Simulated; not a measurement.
# Y2C2Cl2, r2SCAN: a self-consistent calculation at fixed positions

Program: an electronic-structure code (development build), plane waves with its own PAW datasets. The cell is a known structure type with other elements put in, at an estimated volume. It was generated, and needn't be a real material.

## Input

Lengths are in Å, energies in eV and positions fractional. Keys for the starting density, mixing and convergence are left out.

```yaml
crystal:
  lattice:
    - [3.874657, 0.0, 0.0]
    - [0.0, 3.874657, 0.0]
    - [0.0, 0.0, 6.549094]
  atoms:
    - { symbol: "Y", position: [0.0, 0.5, 0.18] }
    - { symbol: "Y", position: [0.5, 0.0, 0.82] }
    - { symbol: C, position: [0.0, 0.0, 0.0] }
    - { symbol: C, position: [0.5, 0.5, 0.0] }
    - { symbol: Cl, position: [0.0, 0.5, 0.64] }
    - { symbol: Cl, position: [0.5, 0.0, 0.36] }
kpoints:
  mp_grid: { grid: [5, 5, 3], shift: [0.0, 0.0, 0.0] }
magnetization:
  spin_polarized: false
scf:
  occupations: { method: fermi_dirac, width: 0.0921 }
  lower_state_search: "off"
hamiltonian:
  pseudopotentials: { kind: paw }
  xc: r2scan
basis:
  ecutwfc: 500
```

## Result

- Free energy: -10392.2792 eV per cell, -1732.0465 eV per atom (its zero depends on the PAW datasets)
- Energy extrapolated to zero smearing: -10392.2320 eV per cell
- Valence electrons: 44
- k-points at the start of the run: 12
- Spin: not polarised

Electrons near each atom are the smooth valence density's integral over a sphere (radii in Å: Y 1.40, C 1.06, Cl 1.28). The spheres may overlap, only waves up to 11 Å⁻¹ are summed, and the values aren't ionic charges.

| Atom | Electrons |
|---|---|
| Y 1 | 9.21 |
| Y 2 | 9.21 |
| C 3 | 3.66 |
| C 4 | 3.66 |
| Cl 5 | 6.29 |
| Cl 6 | 6.29 |

Long-wave Fourier components of the smooth valence density, as the integral over the cell of the density times exp(-iG·r), in electrons:

| h k l | d, Å | Re | Im |
|---|---|---|---|
| 0 0 1 | 6.549 | 7.31 | 0.00 |
| 0 1 1 | 3.335 | 0.00 | 4.42 |
| 0 1 -1 | 3.335 | 0.00 | -4.42 |
| 1 0 1 | 3.335 | 0.00 | -4.42 |
| 1 0 -1 | 3.335 | 0.00 | 4.42 |
| 0 0 2 | 3.275 | -3.51 | 0.00 |
| 1 1 0 | 2.740 | -11.3 | 0.00 |
| 1 -1 0 | 2.740 | -11.3 | 0.00 |
| 1 1 1 | 2.527 | 3.58 | 0.00 |
| 1 1 -1 | 2.527 | 3.58 | 0.00 |
| 1 -1 1 | 2.527 | 3.58 | 0.00 |
| 1 -1 -1 | 2.527 | 3.58 | 0.00 |
| 0 1 2 | 2.501 | 0.00 | 11.6 |
| 0 1 -2 | 2.501 | 0.00 | -11.6 |

This state isn't known to be the ground state.
